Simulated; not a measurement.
# Lu2ClP, PBEsol: a self-consistent calculation at fixed positions

Program: an electronic-structure code (development build), plane waves with its own PAW datasets. The cell is a known structure type with other elements put in, at an estimated volume, with no exact symmetry. It was generated, and needn't be a real material.

## Input

Lengths are in Å, energies in eV and positions fractional. Keys for the starting density, mixing and convergence are left out.

```yaml
crystal:
  lattice:
    - [4.0233701, 0.04917709, -0.02217445]
    - [-1.96909659, 3.58244548, 0.09161385]
    - [-2.03554433, 1.33733204, 7.14718891]
  atoms:
    - { symbol: Lu, position: [0.228676, 0.772634, 0.685712] }
    - { symbol: Lu, position: [0.771183, 0.236058, 0.307464] }
    - { symbol: Cl, position: [0.998015, 0.998608, 0.001198] }
    - { symbol: P, position: [0.504937, 0.495, 0.494989] }
kpoints:
  mp_grid: { grid: [5, 5, 3], shift: [0.5, 0.5, 0.0] }
magnetization:
  spin_polarized: false
scf:
  occupations: { method: fermi_dirac }
  lower_state_search: "off"
hamiltonian:
  pseudopotentials: { kind: paw }
  xc: pbesol
basis:
  ecutwfc: 420
```

## Result

- Free energy: -31028.8936 eV per cell, -7757.2234 eV per atom (its zero depends on the PAW datasets)
- Energy extrapolated to zero smearing: -31028.8621 eV per cell
- Valence electrons: 62
- k-points at the start of the run: 38
- Spin: not polarised

Electrons near each atom are the smooth valence density's integral over a sphere (radii in Å: Lu 1.40, Cl 1.28, P 1.39). The spheres may overlap, only waves up to 11 Å⁻¹ are summed, and the values aren't ionic charges.

| Atom | Electrons |
|---|---|
| Lu 1 | 22.84 |
| Lu 2 | 22.85 |
| Cl 3 | 6.14 |
| P 4 | 4.73 |

Long-wave Fourier components of the smooth valence density, as its integral over the cell times exp(-iG·r), in electrons:

| h k l | d, Å | Re | Im |
|---|---|---|---|
| 0 0 1 | 7.104 | -15.4 | -0.56 |
| 0 0 2 | 3.552 | -20.1 | -1.07 |
| 0 1 0 | 3.527 | 6.13 | -0.17 |
| 1 0 0 | 3.508 | 6.79 | 0.14 |
| 0 1 1 | 3.461 | -29.1 | 0.37 |
| 1 -1 -1 | 3.449 | 6.77 | 0.30 |
| 1 0 -1 | 3.356 | -29.0 | 0.68 |
| 1 -1 0 | 3.274 | -28.7 | -1.09 |
| 1 0 1 | 2.970 | 34.8 | 0.67 |
| 1 -1 -2 | 2.955 | 34.6 | -0.60 |
| 0 1 -1 | 2.925 | 34.6 | -1.39 |
| 0 1 2 | 2.815 | 21.7 | 0.14 |
| 1 0 -2 | 2.712 | 20.7 | -0.59 |
| 1 -1 1 | 2.653 | 20.3 | 0.97 |

This state isn't known to be the ground state.
